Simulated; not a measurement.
# RbZn4As3P, a composed functional: a self-consistent calculation at fixed positions

Program: an electronic-structure code (development build), plane waves with its own PAW datasets. The cell is a crystal's, with a point defect. It was generated, and needn't be a real material.

## Input

Lengths are in Å, energies in eV and positions fractional. Keys for the starting density, mixing and convergence are left out.

```yaml
crystal:
  lattice:
    - [4.367088, 0.023629, 0.02036]
    - [0.023629, 4.248664, 0.020659]
    - [0.050502, 0.051243, 10.69432]
  atoms:
    - { symbol: Rb, position: [0.003758, 0.988255, 0.497908] }
    - { symbol: Zn, position: [0.007565, 0.506244, 0.155789] }
    - { symbol: Zn, position: [0.510412, 0.986338, 0.156772] }
    - { symbol: Zn, position: [0.010774, 0.514061, 0.846528] }
    - { symbol: Zn, position: [0.513902, 0.002207, 0.840401] }
    - { symbol: As, position: [0.511136, 0.506882, 0.28345] }
    - { symbol: As, position: [0.50203, 0.489119, 0.710545] }
    - { symbol: As, position: [0.98149, 0.978961, 0.002705] }
    - { symbol: P, position: [0.486475, 0.526111, 0.942627] }
kpoints:
  mp_grid: { grid: [4, 4, 2], shift: [0.0, 0.0, 0.0] }
magnetization:
  spin_polarized: false
scf:
  occupations: { method: fermi_dirac }
  lower_state_search: "off"
hamiltonian:
  pseudopotentials: { kind: paw }
  xc: { exchange: { rpbe: 0.12, slater: 0.88 }, correlation: pbe }
basis:
  ecutwfc: 420
```

## Result

- Free energy: -31023.1118 eV per cell, -3447.0124 eV per atom (its zero depends on the PAW datasets)
- Energy extrapolated to zero smearing: -31023.0451 eV per cell
- Valence electrons: 107
- k-points at the start of the run: 20
- Spin: not polarised

Electrons near each atom are the smooth valence density's integral over a sphere (radii in Å: Rb 1.40, Zn 1.40, As 1.40, P 1.39). The spheres may overlap, only waves up to 11 Å⁻¹ are summed, and the values aren't ionic charges.

| Atom | Electrons |
|---|---|
| Rb 1 | 7.45 |
| Zn 2 | 11.20 |
| Zn 3 | 11.23 |
| Zn 4 | 11.45 |
| Zn 5 | 11.51 |
| As 6 | 14.04 |
| As 7 | 14.06 |
| As 8 | 14.04 |
| P 9 | 4.62 |

Long-wave Fourier components of the smooth valence density, as its integral over the cell times exp(-iG·r), in electrons:

| h k l | d, Å | Re | Im |
|---|---|---|---|
| 0 0 1 | 10.694 | 29.6 | 1.12 |
| 0 0 2 | 5.347 | -17.1 | 1.20 |
| 1 0 0 | 4.367 | -9.36 | 2.39 |
| 0 1 0 | 4.248 | -9.28 | 4.16 |
| 1 0 1 | 4.056 | 10.0 | -0.05 |
| 1 0 -1 | 4.030 | 8.49 | 2.52 |
| 0 1 1 | 3.961 | 10.1 | 1.89 |
| 0 1 -1 | 3.935 | 6.98 | 3.52 |
| 0 0 3 | 3.564 | -14.5 | 2.07 |
| 1 0 2 | 3.398 | 33.9 | -0.75 |
| 1 0 -2 | 3.367 | 33.9 | 0.75 |
| 0 1 2 | 3.342 | 31.8 | 0.49 |
| 0 1 -2 | 3.311 | 32.3 | 2.67 |
| 1 1 0 | 3.062 | 2.37 | 4.74 |

This state isn't known to be the ground state.
